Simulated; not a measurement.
# Au3Zn, r2SCAN: a self-consistent calculation at fixed positions

Program: an electronic-structure code (development build), plane waves with its own PAW datasets. The cell is a known structure type with other elements put in, at an estimated volume. It was generated, and needn't be a real material.

## Input

Lengths are in Å, energies in eV and positions fractional. Keys for the starting density, mixing and convergence are left out.

```yaml
crystal:
  lattice:
    - [4.148212, 0.0, 0.0]
    - [0.0, 4.148212, 0.0]
    - [0.0, 0.0, 4.148212]
  atoms:
    - { symbol: Au, position: [0.0, 0.5, 0.5] }
    - { symbol: Au, position: [0.5, 0.0, 0.5] }
    - { symbol: Au, position: [0.5, 0.5, 0.0] }
    - { symbol: Zn, position: [0.0, 0.0, 0.0] }
kpoints:
  mp_grid: { grid: [4, 4, 4], shift: [0.5, 0.5, 0.5] }
magnetization:
  spin_polarized: false
scf:
  occupations: { method: cold, width: 0.177 }
  lower_state_search: "off"
hamiltonian:
  pseudopotentials: { kind: paw }
  xc: r2scan
basis:
  ecutwfc: 500
```

## Result

- Free energy: -42816.5528 eV per cell, -10704.1382 eV per atom (its zero depends on the PAW datasets)
- Energy extrapolated to zero smearing: -42816.5587 eV per cell
- Valence electrons: 69
- k-points at the start of the run: 4
- Spin: not polarised

Electrons near each atom are the smooth valence density's integral over a sphere (radii in Å: Au 1.40, Zn 1.40). The spheres may overlap, only waves up to 11 Å⁻¹ are summed, and the values aren't ionic charges.

| Atom | Electrons |
|---|---|
| Au 1 | 17.84 |
| Au 2 | 17.84 |
| Au 3 | 17.84 |
| Zn 4 | 11.00 |

Long-wave Fourier components of the smooth valence density, as the integral over the cell of the density times exp(-iG·r), in electrons:

| h k l | d, Å | Re | Im |
|---|---|---|---|
| 0 0 1 | 4.148 | -4.89 | 0.00 |
| 0 1 0 | 4.148 | -4.89 | 0.00 |
| 1 0 0 | 4.148 | -4.89 | 0.00 |
| 0 1 1 | 2.933 | -3.21 | 0.00 |
| 0 1 -1 | 2.933 | -3.21 | 0.00 |
| 1 0 1 | 2.933 | -3.21 | 0.00 |
| 1 0 -1 | 2.933 | -3.21 | 0.00 |
| 1 1 0 | 2.933 | -3.21 | 0.00 |
| 1 -1 0 | 2.933 | -3.21 | 0.00 |
| 1 1 1 | 2.395 | 34.9 | 0.00 |
| 1 1 -1 | 2.395 | 34.9 | 0.00 |
| 1 -1 1 | 2.395 | 34.9 | 0.00 |
| 1 -1 -1 | 2.395 | 34.9 | 0.00 |
| 0 0 2 | 2.074 | 29.2 | 0.00 |

This state isn't known to be the ground state.
